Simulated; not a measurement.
# SH2, PBE: a self-consistent calculation at fixed positions

Program: an electronic-structure code (development build), plane waves with its own PAW datasets. The system is an isolated atom, molecule or cluster in a periodic box.

## Input

Lengths are in Å, energies in eV and positions fractional. Keys for the starting density, mixing and convergence are left out.

```yaml
crystal:
  lattice:
    - [9.170078, 0.0, 0.0]
    - [0.0, 8.33128, 0.0]
    - [0.0, 0.0, 8.659591]
  atoms:
    - { symbol: S, position: [0.558929775, 0.528931699, 0.563034728] }
    - { symbol: H, position: [0.587360046, 0.454184779, 0.436965272] }
    - { symbol: H, position: [0.412639954, 0.545815221, 0.52619136] }
kpoints:
  mp_grid: { grid: [1, 1, 1], shift: [0.0, 0.0, 0.0] }
magnetization:
  spin_polarized: false
scf:
  occupations: { method: fixed }
  lower_state_search: "off"
hamiltonian:
  pseudopotentials: { kind: paw }
  xc: pbe
basis:
  ecutwfc: 420
```

## Result

- Free energy: -934.0124 eV per cell, -311.3375 eV per atom (its zero depends on the PAW datasets)
- Valence electrons: 8
- k-points at the start of the run: 1
- Spin: not polarised

Electrons near each atom are the smooth valence density's integral over a sphere (radii in Å: S 1.32, H 0.66). The spheres may overlap, only waves up to 11 Å⁻¹ are summed, and the values aren't ionic charges.

| Atom | Electrons |
|---|---|
| S 1 | 5.64 |
| H 2 | 0.82 |
| H 3 | 0.72 |

Long-wave Fourier components of the smooth valence density, as its integral over the cell times exp(-iG·r), in electrons:

| h k l | d, Å | Re | Im |
|---|---|---|---|
| 1 0 0 | 9.170 | -6.76 | 2.05 |
| 0 0 1 | 8.660 | -6.78 | 1.97 |
| 0 1 0 | 8.331 | -7.01 | 0.99 |
| 1 0 1 | 6.296 | 5.26 | -3.36 |
| 1 0 -1 | 6.296 | 6.23 | 0.00 |
| 1 1 0 | 6.166 | 5.80 | -2.61 |
| 1 -1 0 | 6.166 | 6.09 | -0.95 |
| 0 1 1 | 6.004 | 5.57 | -2.58 |
| 0 1 -1 | 6.004 | 6.34 | 0.85 |
| 1 1 1 | 5.023 | -4.21 | 3.52 |
| 1 1 -1 | 5.023 | -5.68 | 0.84 |
| 1 -1 1 | 5.023 | -5.07 | 2.33 |
| 1 -1 -1 | 5.023 | -5.25 | -0.87 |
| 2 0 0 | 4.585 | 3.94 | -2.93 |

This state isn't known to be the ground state.
